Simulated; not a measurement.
# H4O4Pb4Br4, r2SCAN: a self-consistent calculation at fixed positions

Program: an electronic-structure code (development build), plane waves with its own PAW datasets. The cell is strained, with displaced atoms. It was generated, and needn't be a real material.

## Input

Lengths are in Å, energies in eV and positions fractional. Keys for the starting density, mixing and convergence are left out.

```yaml
crystal:
  lattice:
    - [7.230969, 0.023987, 0.002285]
    - [0.013268, 3.911962, -0.027689]
    - [0.003098, -0.067875, 10.033529]
  atoms:
    - { symbol: H, position: [0.296726, 0.245525, 0.385672] }
    - { symbol: H, position: [0.202751, 0.756673, 0.888306] }
    - { symbol: H, position: [0.798908, 0.255069, 0.114284] }
    - { symbol: H, position: [0.697734, 0.749375, 0.615663] }
    - { symbol: O, position: [0.375219, 0.245747, 0.461701] }
    - { symbol: O, position: [0.122626, 0.750493, 0.962655] }
    - { symbol: O, position: [0.877607, 0.242575, 0.040006] }
    - { symbol: O, position: [0.622457, 0.750354, 0.538315] }
    - { symbol: Pb, position: [0.191569, 0.23821, 0.083825] }
    - { symbol: Pb, position: [0.305331, 0.745818, 0.58146] }
    - { symbol: Pb, position: [0.693135, 0.254411, 0.418791] }
    - { symbol: Pb, position: [0.809334, 0.753747, 0.91685] }
    - { symbol: Br, position: [0.055671, 0.758043, 0.320752] }
    - { symbol: Br, position: [0.447602, 0.256788, 0.820541] }
    - { symbol: Br, position: [0.551148, 0.752873, 0.181577] }
    - { symbol: Br, position: [0.948026, 0.247886, 0.682259] }
kpoints:
  mp_grid: { grid: [3, 5, 2], shift: [0.0, 0.5, 0.0] }
magnetization:
  spin_polarized: false
scf:
  occupations: { method: fermi_dirac, width: 0.0552 }
  lower_state_search: "off"
hamiltonian:
  pseudopotentials: { kind: paw }
  xc: r2scan
basis:
  ecutwfc: 500
```

## Result

- Free energy: -61200.8561 eV per cell, -3825.0535 eV per atom (its zero depends on the PAW datasets)
- Energy extrapolated to zero smearing: -61200.8561 eV per cell
- Valence electrons: 112
- k-points at the start of the run: 16
- Spin: not polarised

Electrons near each atom are the smooth valence density's integral over a sphere (radii in Å: H 0.66, O 0.95, Pb 1.40, Br 1.40). The spheres may overlap, only waves up to 11 Å⁻¹ are summed, and the values aren't ionic charges.

| Atom | Electrons |
|---|---|
| H 1 | 1.10 |
| H 2 | 1.11 |
| H 3 | 1.13 |
| H 4 | 1.10 |
| O 5 | 5.91 |
| O 6 | 5.92 |
| O 7 | 5.92 |
| O 8 | 5.91 |
| Pb 9 | 11.89 |
| Pb 10 | 11.89 |
| Pb 11 | 11.88 |
| Pb 12 | 11.88 |
| Br 13 | 6.12 |
| Br 14 | 6.11 |
| Br 15 | 6.11 |
| Br 16 | 6.11 |

Long-wave Fourier components of the smooth valence density, as its integral over the cell times exp(-iG·r), in electrons:

| h k l | d, Å | Re | Im |
|---|---|---|---|
| 0 0 1 | 10.033 | -0.14 | -0.12 |
| 1 0 0 | 7.231 | 0.38 | -0.33 |
| 1 0 1 | 5.868 | 21.0 | 0.19 |
| 1 0 -1 | 5.864 | 21.6 | 0.03 |
| 0 0 2 | 5.016 | 28.2 | -0.02 |
| 1 0 2 | 4.123 | -17.3 | -0.16 |
| 1 0 -2 | 4.120 | 17.4 | 0.04 |
| 0 1 0 | 3.912 | 0.99 | 0.03 |
| 0 1 -1 | 3.662 | 10.8 | 0.60 |
| 0 1 1 | 3.627 | -8.67 | -0.67 |
| 2 0 0 | 3.615 | -15.8 | -0.16 |
| 1 1 0 | 3.450 | 0.98 | -0.36 |
| 1 -1 0 | 3.431 | 0.66 | -0.38 |
| 2 0 1 | 3.402 | -12.7 | 0.43 |

This state isn't known to be the ground state.
